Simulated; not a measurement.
# F8Sc2Li2, r2SCAN: a self-consistent calculation at fixed positions

Program: an electronic-structure code (development build), plane waves with its own PAW datasets. The cell is strained, with displaced atoms. It was generated, and needn't be a real material.

## Input

Lengths are in Å, energies in eV and positions fractional. Keys for the starting density, mixing and convergence are left out.

```yaml
crystal:
  lattice:
    - [0.056877, 4.776211, -0.096413]
    - [5.241173, 0.056877, -0.027076]
    - [2.676411, 2.514059, -4.893199]
  atoms:
    - { symbol: F, position: [0.140937, 0.328698, 0.950536] }
    - { symbol: F, position: [0.831054, 0.96098, 0.409072] }
    - { symbol: F, position: [0.462255, 0.729553, 0.935266] }
    - { symbol: F, position: [0.22792, 0.650496, 0.416239] }
    - { symbol: F, position: [0.880785, 0.707993, 0.083157] }
    - { symbol: F, position: [0.208848, 0.053587, 0.556496] }
    - { symbol: F, position: [0.542333, 0.251834, 0.077838] }
    - { symbol: F, position: [0.767209, 0.405943, 0.589701] }
    - { symbol: Sc, position: [0.859217, 0.620746, 0.727666] }
    - { symbol: Sc, position: [0.10814, 0.357368, 0.248238] }
    - { symbol: Li, position: [0.374843, 0.120131, 0.782377] }
    - { symbol: Li, position: [0.593876, 0.874518, 0.265199] }
kpoints:
  mp_grid: { grid: [4, 4, 4], shift: [0.5, 0.5, 0.5] }
magnetization:
  spin_polarized: false
scf:
  occupations: { method: fermi_dirac, width: 0.012 }
  lower_state_search: "off"
hamiltonian:
  pseudopotentials: { kind: paw }
  xc: r2scan
basis:
  ecutwfc: 500
```

## Result

- Free energy: -11191.0150 eV per cell, -932.5846 eV per atom (its zero depends on the PAW datasets)
- Energy extrapolated to zero smearing: -11191.0150 eV per cell
- Valence electrons: 84
- k-points at the start of the run: 32
- Spin: not polarised

Electrons near each atom are the smooth valence density's integral over a sphere (radii in Å: F 0.96, Sc 1.40, Li 1.40). The spheres may overlap, only waves up to 11 Å⁻¹ are summed, and the values aren't ionic charges.

| Atom | Electrons |
|---|---|
| F 1 | 6.84 |
| F 2 | 6.82 |
| F 3 | 6.82 |
| F 4 | 6.84 |
| F 5 | 6.76 |
| F 6 | 6.77 |
| F 7 | 6.83 |
| F 8 | 6.86 |
| Sc 9 | 10.43 |
| Sc 10 | 10.23 |
| Li 11 | 3.49 |
| Li 12 | 4.48 |

Long-wave Fourier components of the smooth valence density, as its integral over the cell times exp(-iG·r), in electrons:

| h k l | d, Å | Re | Im |
|---|---|---|---|
| 0 0 1 | 4.828 | 0.07 | -2.96 |
| 0 1 1 | 4.625 | -10.8 | -5.25 |
| 0 1 0 | 4.586 | -10.1 | 0.97 |
| 1 0 1 | 4.348 | -14.0 | -3.59 |
| 1 0 0 | 4.212 | 10.2 | -0.20 |
| 1 1 1 | 3.568 | 3.14 | 2.52 |
| 1 -1 0 | 3.490 | 1.38 | -2.02 |
| 1 1 2 | 2.922 | 9.06 | 4.96 |
| 1 -1 1 | 2.859 | 17.6 | 3.54 |
| 1 1 0 | 2.820 | -14.3 | -1.67 |
| 1 -1 -1 | 2.798 | -10.4 | 3.36 |
| 0 1 2 | 2.755 | -4.07 | 4.05 |
| 0 1 -1 | 2.730 | -4.64 | 1.17 |
| 1 0 2 | 2.720 | 6.37 | -5.67 |

This state isn't known to be the ground state.
